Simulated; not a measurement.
# LaTa2B2, a composed functional: a self-consistent calculation at fixed positions

Program: an electronic-structure code (development build), plane waves with its own PAW datasets. The cell is a known structure type with other elements put in, then strained and with its atoms displaced. It was generated, and needn't be a real material.

## Input

Lengths are in Å, energies in eV and positions fractional. Keys for the starting density, mixing and convergence are left out.

```yaml
crystal:
  lattice:
    - [-0.003203, 3.852422, -0.003731]
    - [3.858347, -0.003203, 0.007585]
    - [1.916858, 1.92988, -5.453608]
  atoms:
    - { symbol: La, position: [0.964095, 0.996005, 0.998918] }
    - { symbol: Ta, position: [0.739597, 0.243964, 0.523927] }
    - { symbol: Ta, position: [0.283357, 0.790599, 0.48356] }
    - { symbol: B, position: [0.364919, 0.358738, 0.233144] }
    - { symbol: B, position: [0.646437, 0.627282, 0.749287] }
kpoints:
  mp_grid: { grid: [5, 5, 4], shift: [0.0, 0.5, 0.0] }
magnetization:
  spin_polarized: false
scf:
  occupations: { method: fermi_dirac }
  lower_state_search: "off"
hamiltonian:
  pseudopotentials: { kind: paw }
  xc:
    exchange: { pbe: { weight: 1.0, kappa: 1.174, mu: 0.2604 } }
    correlation: pbe
basis:
  ecutwfc: 420
```

## Result

- Free energy: -26615.0241 eV per cell, -5323.0048 eV per atom (its zero depends on the PAW datasets)
- Energy extrapolated to zero smearing: -26614.9619 eV per cell
- Valence electrons: 43
- k-points at the start of the run: 51
- Spin: not polarised

Electrons near each atom are the smooth valence density's integral over a sphere (radii in Å: La 1.40, Ta 1.40, B 1.15). The spheres may overlap, only waves up to 11 Å⁻¹ are summed, and the values aren't ionic charges.

| Atom | Electrons |
|---|---|
| La 1 | 8.33 |
| Ta 2 | 11.58 |
| Ta 3 | 11.59 |
| B 4 | 2.78 |
| B 5 | 2.87 |

Long-wave Fourier components of the smooth valence density, as its integral over the cell times exp(-iG·r), in electrons:

| h k l | d, Å | Re | Im |
|---|---|---|---|
| 0 0 1 | 5.455 | -12.5 | 0.56 |
| 0 1 0 | 3.642 | 5.34 | -0.24 |
| 1 0 1 | 3.635 | 2.41 | 1.17 |
| 0 1 1 | 3.633 | 2.20 | -0.09 |
| 1 0 0 | 3.630 | 0.68 | 1.45 |
| 1 -1 0 | 2.728 | -5.93 | 0.02 |
| 0 0 2 | 2.728 | 12.2 | -0.80 |
| 1 1 1 | 2.724 | -5.60 | 3.37 |
| 0 1 -1 | 2.652 | 1.82 | 0.35 |
| 1 0 2 | 2.647 | 5.62 | 0.69 |
| 1 0 -1 | 2.642 | 7.70 | 0.40 |
| 0 1 2 | 2.641 | 3.35 | 0.53 |
| 1 -1 1 | 2.444 | 12.6 | 0.69 |
| 1 1 0 | 2.438 | 11.5 | -1.11 |

This state isn't known to be the ground state.
